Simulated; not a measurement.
# Ca2F3P, r2SCAN: a self-consistent calculation at fixed positions

Program: an electronic-structure code (development build), plane waves with its own PAW datasets. The cell is a crystal's, with a point defect. It was generated, and needn't be a real material.

## Input

Lengths are in Å, energies in eV and positions fractional. Keys for the starting density, mixing and convergence are left out.

```yaml
crystal:
  lattice:
    - [-2.87508, 5.698548, 2.819101]
    - [2.840696, -0.009706, 2.804127]
    - [2.838167, 2.834406, -0.007177]
  atoms:
    - { symbol: Ca, position: [0.981259, 0.998158, 0.992226] }
    - { symbol: Ca, position: [0.51003, 0.49016, 0.00876] }
    - { symbol: F, position: [0.120983, 0.364417, 0.261635] }
    - { symbol: F, position: [0.619438, 0.90865, 0.244026] }
    - { symbol: F, position: [0.373486, 0.120251, 0.753957] }
    - { symbol: P, position: [0.87701, 0.613927, 0.761289] }
kpoints:
  mp_grid: { grid: [3, 5, 6], shift: [0.5, 0.5, 0.0] }
magnetization:
  spin_polarized: false
scf:
  occupations: { method: gaussian, width: 0.0143 }
  lower_state_search: "off"
hamiltonian:
  pseudopotentials: { kind: paw }
  xc: r2scan
basis:
  ecutwfc: 500
```

## Result

- Free energy: -6835.9840 eV per cell, -1139.3307 eV per atom (its zero depends on the PAW datasets)
- Energy extrapolated to zero smearing: -6835.9836 eV per cell
- Valence electrons: 46
- k-points at the start of the run: 46
- Spin: not polarised

Electrons near each atom are the smooth valence density's integral over a sphere (radii in Å: Ca 1.40, F 0.96, P 1.39). The spheres may overlap, only waves up to 11 Å⁻¹ are summed, and the values aren't ionic charges.

| Atom | Electrons |
|---|---|
| Ca 1 | 8.88 |
| Ca 2 | 8.54 |
| F 3 | 6.70 |
| F 4 | 6.73 |
| F 5 | 6.73 |
| P 6 | 4.60 |

Long-wave Fourier components of the smooth valence density, as its integral over the cell times exp(-iG·r), in electrons:

| h k l | d, Å | Re | Im |
|---|---|---|---|
| 1 0 0 | 6.572 | -1.85 | -0.50 |
| 1 0 1 | 3.422 | 2.09 | -0.21 |
| 0 1 1 | 3.419 | 1.77 | 2.33 |
| 0 1 0 | 3.396 | 3.60 | -4.06 |
| 2 0 0 | 3.286 | 12.5 | -2.85 |
| 1 -1 0 | 3.275 | 10.5 | 3.28 |
| 0 0 1 | 3.271 | 12.1 | -3.59 |
| 1 1 1 | 3.260 | 12.6 | 4.23 |
| 1 -1 -1 | 2.848 | -6.78 | -1.39 |
| 2 0 1 | 2.844 | -7.22 | 0.28 |
| 1 1 0 | 2.811 | -6.99 | 0.81 |
| 2 -1 0 | 2.616 | -1.60 | 3.86 |
| 1 0 -1 | 2.601 | -3.14 | 3.39 |
| 2 1 1 | 2.591 | -3.47 | 5.16 |

This state isn't known to be the ground state.
